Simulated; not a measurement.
# Ce2Ni2Mg3, r2SCAN: a self-consistent calculation at fixed positions

Program: an electronic-structure code (development build), plane waves with its own PAW datasets. The cell is a known structure type with other elements put in, at an estimated volume. It was generated, and needn't be a real material.

## Input

Lengths are in Å, energies in eV and positions fractional. Keys for the starting density, mixing and convergence are left out.

```yaml
crystal:
  lattice:
    - [4.046734, 0.0, 0.0]
    - [2.023367, -10.78251, 0.0]
    - [0.0, 0.0, -3.720762]
  atoms:
    - { symbol: Ce, position: [0.17641, 0.64718, 0.0] }
    - { symbol: Ce, position: [0.82359, 0.35282, 0.0] }
    - { symbol: Ni, position: [0.28698, 0.42604, 0.5] }
    - { symbol: Ni, position: [0.71302, 0.57396, 0.5] }
    - { symbol: Mg, position: [0.4198, 0.1604, 0.5] }
    - { symbol: Mg, position: [0.5802, 0.8396, 0.5] }
    - { symbol: Mg, position: [0.0, 0.0, 0.0] }
kpoints:
  mp_grid: { grid: [5, 2, 5], shift: [0.0, 0.5, 0.0] }
magnetization:
  spin_polarized: false
scf:
  occupations: { method: cold, width: 0.1701 }
  lower_state_search: standard
hamiltonian:
  pseudopotentials: { kind: paw }
  xc: r2scan
basis:
  ecutwfc: 500
```

## Result

- Free energy: -30650.2024 eV per cell, -4378.6003 eV per atom (its zero depends on the PAW datasets)
- Energy extrapolated to zero smearing: -30650.1991 eV per cell
- Valence electrons: 90
- k-points at the start of the run: 15
- Spin: not polarised

Electrons near each atom are the smooth valence density's integral over a sphere (radii in Å: Ce 1.40, Ni 1.38, Mg 1.40). The spheres may overlap, only waves up to 11 Å⁻¹ are summed, and the values aren't ionic charges.

| Atom | Electrons |
|---|---|
| Ce 1 | 9.32 |
| Ce 2 | 9.32 |
| Ni 3 | 17.70 |
| Ni 4 | 17.70 |
| Mg 5 | 8.85 |
| Mg 6 | 8.85 |
| Mg 7 | 8.77 |

Long-wave Fourier components of the smooth valence density, as its integral over the cell times exp(-iG·r), in electrons:

| h k l | d, Å | Re | Im |
|---|---|---|---|
| 0 1 0 | 10.783 | -24.8 | 0.00 |
| 0 2 0 | 5.391 | 16.1 | 0.00 |
| 1 0 0 | 3.977 | -7.08 | 0.00 |
| 1 1 0 | 3.977 | -7.08 | 0.00 |
| 0 0 1 | 3.721 | -25.3 | 0.00 |
| 0 3 0 | 3.594 | -1.69 | 0.00 |
| 1 2 0 | 3.526 | 14.3 | 0.00 |
| 1 -1 0 | 3.526 | 14.3 | 0.00 |
| 0 1 1 | 3.517 | 18.8 | 0.00 |
| 0 1 -1 | 3.517 | 18.8 | 0.00 |
| 0 2 1 | 3.062 | -5.69 | 0.00 |
| 0 2 -1 | 3.062 | -5.69 | 0.00 |
| 1 3 0 | 2.951 | 0.07 | 0.00 |
| 1 -2 0 | 2.951 | 0.07 | 0.00 |

This state isn't known to be the ground state.
